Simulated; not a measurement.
# Ce2O4V, r2SCAN: a self-consistent calculation at fixed positions

Program: an electronic-structure code (development build), plane waves with its own PAW datasets. The cell is a known structure type with other elements put in, at an estimated volume. It was generated, and needn't be a real material.

## Input

Lengths are in Å, energies in eV and positions fractional. Keys for the starting density, mixing and convergence are left out.

```yaml
crystal:
  lattice:
    - [0.0, 3.84373099, 0.0]
    - [3.84373099, 0.0, 0.0]
    - [1.92186499, 1.92186499, -6.13465469]
  atoms:
    - { symbol: Ce, position: [0.356, 0.356, 0.288] }
    - { symbol: Ce, position: [0.644, 0.644, 0.712] }
    - { symbol: O, position: [0.5, 0.0, 0.0] }
    - { symbol: O, position: [0.0, 0.5, 0.0] }
    - { symbol: V, position: [0.0, 0.0, 0.0] }
    - { symbol: O, position: [0.166, 0.166, 0.668] }
    - { symbol: O, position: [0.834, 0.834, 0.332] }
kpoints:
  mp_grid: { grid: [5, 5, 3], shift: [0.0, 0.0, 0.0] }
magnetization:
  spin_polarized: false
scf:
  occupations: { method: fermi_dirac }
  lower_state_search: standard
hamiltonian:
  pseudopotentials: { kind: paw }
  xc: r2scan
basis:
  ecutwfc: 500
```

## Result

- Free energy: -18381.7334 eV per cell, -2625.9619 eV per atom (its zero depends on the PAW datasets)
- Energy extrapolated to zero smearing: -18381.5396 eV per cell
- Valence electrons: 61
- k-points at the start of the run: 24
- Spin: not polarised

Electrons near each atom are the smooth valence density's integral over a sphere (radii in Å: Ce 1.40, O 0.95, V 1.40). The spheres may overlap, only waves up to 11 Å⁻¹ are summed, and the values aren't ionic charges.

| Atom | Electrons |
|---|---|
| Ce 1 | 9.35 |
| Ce 2 | 9.35 |
| O 3 | 5.82 |
| O 4 | 5.82 |
| V 5 | 13.46 |
| O 6 | 5.70 |
| O 7 | 5.70 |

Long-wave Fourier components of the smooth valence density, as its integral over the cell times exp(-iG·r), in electrons:

| h k l | d, Å | Re | Im |
|---|---|---|---|
| 0 0 1 | 6.135 | 12.8 | 0.00 |
| 0 1 0 | 3.668 | 6.90 | 0.00 |
| 0 1 1 | 3.668 | 6.90 | 0.00 |
| 1 0 0 | 3.668 | 6.90 | 0.00 |
| 1 0 1 | 3.668 | 6.90 | 0.00 |
| 0 0 2 | 3.067 | 4.42 | 0.00 |
| 0 1 -1 | 2.801 | 6.67 | 0.00 |
| 1 0 -1 | 2.801 | 6.67 | 0.00 |
| 0 1 2 | 2.801 | 6.67 | 0.00 |
| 1 0 2 | 2.801 | 6.67 | 0.00 |
| 1 1 1 | 2.718 | 15.5 | 0.00 |
| 1 -1 0 | 2.718 | 15.5 | 0.00 |
| 1 1 0 | 2.485 | -6.03 | 0.00 |
| 1 -1 1 | 2.485 | -6.03 | 0.00 |

This state isn't known to be the ground state.
